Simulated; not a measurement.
# S2O8Cd2, a composed functional: a self-consistent calculation at fixed positions

Program: an electronic-structure code (development build), plane waves with its own PAW datasets. The cell is a known structure type with other elements put in, at an estimated volume, with no exact symmetry. It was generated, and needn't be a real material.

## Input

Lengths are in Å, energies in eV and positions fractional. Keys for the starting density, mixing and convergence are left out.

```yaml
crystal:
  lattice:
    - [2.82513176, 4.28290456, -0.01754359]
    - [2.77754165, -4.25175097, 0.02096754]
    - [-0.00445123, 0.0327773, -7.2867795]
  atoms:
    - { symbol: S, position: [0.374629, 0.660645, 0.746787] }
    - { symbol: S, position: [0.671353, 0.341893, 0.250838] }
    - { symbol: O, position: [0.274284, 0.757828, 0.942681] }
    - { symbol: O, position: [0.740581, 0.235209, 0.446926] }
    - { symbol: O, position: [0.73673, 0.233801, 0.05812] }
    - { symbol: O, position: [0.265022, 0.756394, 0.547253] }
    - { symbol: Cd, position: [0.005422, 0.999035, 0.000349] }
    - { symbol: Cd, position: [0.001043, 0.984643, 0.494738] }
    - { symbol: O, position: [0.720816, 0.777312, 0.746199] }
    - { symbol: O, position: [0.288209, 0.208715, 0.254032] }
    - { symbol: O, position: [0.787651, 0.739184, 0.251974] }
    - { symbol: O, position: [0.218165, 0.296867, 0.755906] }
kpoints:
  mp_grid: { grid: [4, 4, 3], shift: [0.5, 0.0, 0.0] }
magnetization:
  spin_polarized: false
scf:
  occupations: { method: fermi_dirac }
  lower_state_search: "off"
hamiltonian:
  pseudopotentials: { kind: paw }
  xc:
    exchange: { pbe: { weight: 1.0, kappa: 1.114, mu: 0.1241 } }
    correlation: pbe
basis:
  ecutwfc: 420
```

## Result

- Free energy: -22591.4672 eV per cell, -1882.6223 eV per atom (its zero depends on the PAW datasets)
- Energy extrapolated to zero smearing: -22591.4671 eV per cell
- Valence electrons: 100
- k-points at the start of the run: 24
- Spin: not polarised

Electrons near each atom are the smooth valence density's integral over a sphere (radii in Å: S 1.32, O 0.95, Cd 1.40). The spheres may overlap, only waves up to 11 Å⁻¹ are summed, and the values aren't ionic charges.

| Atom | Electrons |
|---|---|
| S 1 | 7.10 |
| S 2 | 6.83 |
| O 3 | 5.65 |
| O 4 | 5.65 |
| O 5 | 5.70 |
| O 6 | 5.61 |
| Cd 7 | 18.67 |
| Cd 8 | 18.75 |
| O 9 | 5.69 |
| O 10 | 5.56 |
| O 11 | 5.53 |
| O 12 | 5.63 |

Long-wave Fourier components of the smooth valence density, as the integral over the cell of the density times exp(-iG·r), in electrons:

| h k l | d, Å | Re | Im |
|---|---|---|---|
| 0 0 1 | 7.287 | -0.46 | -0.90 |
| 1 0 0 | 4.707 | 26.5 | -0.10 |
| 0 1 0 | 4.660 | 30.6 | 2.11 |
| 1 -1 0 | 4.267 | 27.6 | -0.64 |
| 1 0 1 | 3.961 | 11.5 | -1.88 |
| 1 0 -1 | 3.947 | -12.0 | 0.74 |
| 0 1 -1 | 3.936 | 12.1 | 0.55 |
| 0 1 1 | 3.915 | -11.9 | -3.98 |
| 1 -1 1 | 3.697 | -13.5 | 1.49 |
| 1 -1 -1 | 3.668 | 13.7 | 0.86 |
| 0 0 2 | 3.643 | 19.6 | 1.60 |
| 1 0 2 | 2.887 | 28.5 | -0.30 |
| 0 1 -2 | 2.878 | 29.0 | 0.59 |
| 1 0 -2 | 2.876 | 26.0 | -1.88 |

This state isn't known to be the ground state.
